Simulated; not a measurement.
# Sc3SnSi, revPBE: a self-consistent calculation at fixed positions

Program: an electronic-structure code (development build), plane waves with its own PAW datasets. The cell is a known structure type with other elements put in, then strained and with its atoms displaced. It was generated, and needn't be a real material.

## Input

Lengths are in Å, energies in eV and positions fractional. Keys for the starting density, mixing and convergence are left out.

```yaml
crystal:
  lattice:
    - [4.674047, -0.003863, 0.008259]
    - [-0.003863, 4.573693, -0.044253]
    - [0.008259, -0.044253, 4.788655]
  atoms:
    - { symbol: Sc, position: [0.015221, 0.496718, 0.501873] }
    - { symbol: Sc, position: [0.495291, 0.0009, 0.51808] }
    - { symbol: Sc, position: [0.504151, 0.502714, 0.012248] }
    - { symbol: Sn, position: [0.98424, 0.992919, 0.00488] }
    - { symbol: Si, position: [0.497954, 0.497431, 0.50384] }
kpoints:
  mp_grid: { grid: [4, 4, 4], shift: [0.0, 0.5, 0.5] }
magnetization:
  spin_polarized: false
scf:
  occupations: { method: fermi_dirac }
  lower_state_search: "off"
hamiltonian:
  pseudopotentials: { kind: paw }
  xc: revpbe
basis:
  ecutwfc: 420
```

## Result

- Free energy: -13085.8874 eV per cell, -2617.1775 eV per atom (its zero depends on the PAW datasets)
- Energy extrapolated to zero smearing: -13085.8492 eV per cell
- Valence electrons: 51
- k-points at the start of the run: 32
- Spin: not polarised

Electrons near each atom are the smooth valence density's integral over a sphere (radii in Å: Sc 1.40, Sn 1.40, Si 1.40). The spheres may overlap, only waves up to 11 Å⁻¹ are summed, and the values aren't ionic charges.

| Atom | Electrons |
|---|---|
| Sc 1 | 9.84 |
| Sc 2 | 9.90 |
| Sc 3 | 9.75 |
| Sn 4 | 12.25 |
| Si 5 | 4.37 |

Long-wave Fourier components of the smooth valence density, as its integral over the cell times exp(-iG·r), in electrons:

| h k l | d, Å | Re | Im |
|---|---|---|---|
| 0 0 1 | 4.788 | -0.15 | 0.14 |
| 1 0 0 | 4.674 | -0.23 | 0.20 |
| 0 1 0 | 4.573 | -0.12 | 0.36 |
| 1 0 1 | 3.350 | 3.74 | 1.49 |
| 1 0 -1 | 3.339 | 3.57 | 2.45 |
| 0 1 -1 | 3.339 | 3.71 | -0.20 |
| 0 1 1 | 3.276 | 3.66 | 1.62 |
| 1 -1 0 | 3.271 | 3.57 | 0.97 |
| 1 1 0 | 3.266 | 3.45 | 1.37 |
| 1 -1 1 | 2.721 | 23.9 | -1.51 |
| 1 1 -1 | 2.712 | 23.7 | 1.84 |
| 1 1 1 | 2.684 | 23.6 | -0.90 |
| 1 -1 -1 | 2.681 | 23.5 | 1.24 |
| 0 0 2 | 2.394 | 22.0 | -2.44 |

This state isn't known to be the ground state.
